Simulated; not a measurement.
# Rb4Na4S4, r2SCAN: a self-consistent calculation at fixed positions

Program: an electronic-structure code (development build), plane waves with its own PAW datasets. The cell is a slab in vacuum. It was generated, and needn't be a real material.

## Input

Lengths are in Å, energies in eV and positions fractional. Keys for the starting density, mixing and convergence are left out.

```yaml
crystal:
  lattice:
    - [7.564588, 0.0, 0.0]
    - [0.000382, -4.590714, 0.0]
    - [0.0, 0.0, 17.804851]
  atoms:
    - { symbol: Rb, position: [0.653894, 0.550201, 0.182507] }
    - { symbol: Rb, position: [0.612946, 0.510325, 0.469203] }
    - { symbol: Rb, position: [0.411491, 0.988847, 0.05346] }
    - { symbol: Rb, position: [0.369917, 0.05508, 0.316852] }
    - { symbol: Na, position: [0.971012, 0.071884, 0.175876] }
    - { symbol: Na, position: [0.983492, 0.004954, 0.467444] }
    - { symbol: Na, position: [0.011117, 0.51756, 0.077512] }
    - { symbol: Na, position: [0.954548, 0.567487, 0.325065] }
    - { symbol: S, position: [0.173918, 0.46671, 0.193471] }
    - { symbol: S, position: [0.221786, 0.480764, 0.463374] }
    - { symbol: S, position: [0.746839, 0.997559, 0.054343] }
    - { symbol: S, position: [0.798064, 0.978854, 0.336128] }
kpoints:
  mp_grid: { grid: [3, 4, 1], shift: [0.5, 0.0, 0.0] }
magnetization:
  spin_polarized: false
scf:
  occupations: { method: cold, width: 0.0224 }
  lower_state_search: "off"
hamiltonian:
  pseudopotentials: { kind: paw }
  xc: r2scan
basis:
  ecutwfc: 500
```

## Result

- Free energy: -22699.9247 eV per cell, -1891.6604 eV per atom (its zero depends on the PAW datasets)
- Energy extrapolated to zero smearing: -22699.9247 eV per cell
- Valence electrons: 96
- k-points at the start of the run: 7
- Spin: not polarised

Electrons near each atom are the smooth valence density's integral over a sphere (radii in Å: Rb 1.40, Na 1.40, S 1.32). The spheres may overlap, only waves up to 11 Å⁻¹ are summed, and the values aren't ionic charges.

| Atom | Electrons |
|---|---|
| Rb 1 | 7.49 |
| Rb 2 | 7.48 |
| Rb 3 | 7.57 |
| Rb 4 | 7.47 |
| Na 5 | 8.44 |
| Na 6 | 8.24 |
| Na 7 | 8.37 |
| Na 8 | 8.51 |
| S 9 | 5.34 |
| S 10 | 5.21 |
| S 11 | 5.35 |
| S 12 | 5.35 |

Long-wave Fourier components of the smooth valence density, as its integral over the cell times exp(-iG·r), in electrons:

| h k l | d, Å | Re | Im |
|---|---|---|---|
| 0 0 1 | 17.805 | -2.47 | -56.3 |
| 0 0 2 | 8.902 | 8.09 | -5.24 |
| 1 0 0 | 7.565 | 16.2 | 6.14 |
| 1 0 1 | 6.962 | 2.31 | -11.0 |
| 1 0 -1 | 6.962 | -5.93 | 13.2 |
| 0 0 3 | 5.935 | -8.50 | -21.3 |
| 1 0 2 | 5.764 | -2.33 | -2.39 |
| 1 0 -2 | 5.764 | -3.44 | 1.92 |
| 1 0 3 | 4.669 | -4.31 | -4.45 |
| 1 0 -3 | 4.669 | -8.26 | 4.17 |
| 0 1 0 | 4.591 | 0.04 | 0.22 |
| 0 0 4 | 4.451 | 3.61 | -3.23 |
| 0 1 1 | 4.445 | 3.72 | 0.62 |
| 0 1 -1 | 4.445 | 4.22 | -1.35 |

This state isn't known to be the ground state.
